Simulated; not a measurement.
# W6B6Co2H, PBE: a self-consistent calculation at fixed positions

Program: an electronic-structure code (development build), plane waves with its own PAW datasets. The cell is a crystal's, with a point defect. It was generated, and needn't be a real material.

## Input

Lengths are in Å, energies in eV and positions fractional. Keys for the starting density, mixing and convergence are left out.

```yaml
crystal:
  lattice:
    - [3.274645, 0.023201, 0.04361]
    - [1.606531, -4.337071, 0.019464]
    - [-0.147446, -0.005962, -11.111028]
  atoms:
    - { symbol: W, position: [0.232262, 0.5583, 0.891567] }
    - { symbol: W, position: [0.795179, 0.398114, 0.389647] }
    - { symbol: W, position: [0.802121, 0.4004, 0.099893] }
    - { symbol: W, position: [0.223656, 0.595709, 0.611428] }
    - { symbol: B, position: [0.883901, 0.190671, 0.877337] }
    - { symbol: B, position: [0.081578, 0.806412, 0.39162] }
    - { symbol: B, position: [0.098525, 0.799558, 0.115518] }
    - { symbol: B, position: [0.925927, 0.160975, 0.624998] }
    - { symbol: W, position: [0.523076, 0.000164, 0.753969] }
    - { symbol: W, position: [0.495521, 0.016242, 0.249992] }
    - { symbol: B, position: [0.829951, 0.404364, 0.765261] }
    - { symbol: B, position: [0.194279, 0.607394, 0.246678] }
    - { symbol: Co, position: [0.503166, 0.98971, 0.002182] }
    - { symbol: Co, position: [0.517781, 0.000156, 0.500166] }
    - { symbol: H, position: [0.999521, 0.965822, 0.497421] }
kpoints:
  mp_grid: { grid: [6, 4, 2], shift: [0.0, 0.0, 0.5] }
magnetization:
  spin_polarized: false
scf:
  occupations: { method: fermi_dirac }
  lower_state_search: "off"
hamiltonian:
  pseudopotentials: { kind: paw }
  xc: pbe
basis:
  ecutwfc: 420
```

## Result

- Free energy: -73514.6174 eV per cell, -4900.9745 eV per atom (its zero depends on the PAW datasets)
- Energy extrapolated to zero smearing: -73514.5095 eV per cell
- Valence electrons: 137
- k-points at the start of the run: 24
- Spin: not polarised

Electrons near each atom are the smooth valence density's integral over a sphere (radii in Å: W 1.40, B 1.15, Co 1.39, H 0.66). The spheres may overlap, only waves up to 11 Å⁻¹ are summed, and the values aren't ionic charges.

| Atom | Electrons |
|---|---|
| W 1 | 12.65 |
| W 2 | 12.49 |
| W 3 | 12.49 |
| W 4 | 12.45 |
| B 5 | 3.45 |
| B 6 | 3.23 |
| B 7 | 3.17 |
| B 8 | 3.12 |
| W 9 | 12.77 |
| W 10 | 12.62 |
| B 11 | 3.51 |
| B 12 | 3.26 |
| Co 13 | 17.16 |
| Co 14 | 17.56 |
| H 15 | 0.84 |

Long-wave Fourier components of the smooth valence density, as the integral over the cell of the density times exp(-iG·r), in electrons:

| h k l | d, Å | Re | Im |
|---|---|---|---|
| 0 0 1 | 11.108 | 0.36 | 0.71 |
| 0 0 2 | 5.554 | 15.0 | 0.76 |
| 0 1 0 | 4.348 | 16.0 | -2.25 |
| 0 1 1 | 4.050 | -8.77 | -2.22 |
| 0 1 -1 | 4.048 | 4.19 | -0.02 |
| 0 0 3 | 3.703 | -0.12 | -1.61 |
| 0 1 2 | 3.425 | 9.98 | -0.19 |
| 0 1 -2 | 3.422 | 4.94 | 2.65 |
| 1 0 0 | 3.078 | -27.4 | 2.05 |
| 1 1 0 | 3.050 | -24.6 | 2.89 |
| 1 0 -1 | 2.986 | -12.8 | 0.05 |
| 1 1 -1 | 2.959 | 10.9 | -2.64 |
| 1 0 1 | 2.947 | 10.8 | -1.70 |
| 1 1 1 | 2.922 | -14.4 | -1.72 |

This state isn't known to be the ground state. Spin polarisation was switched off, and a magnetic state may lie much lower.
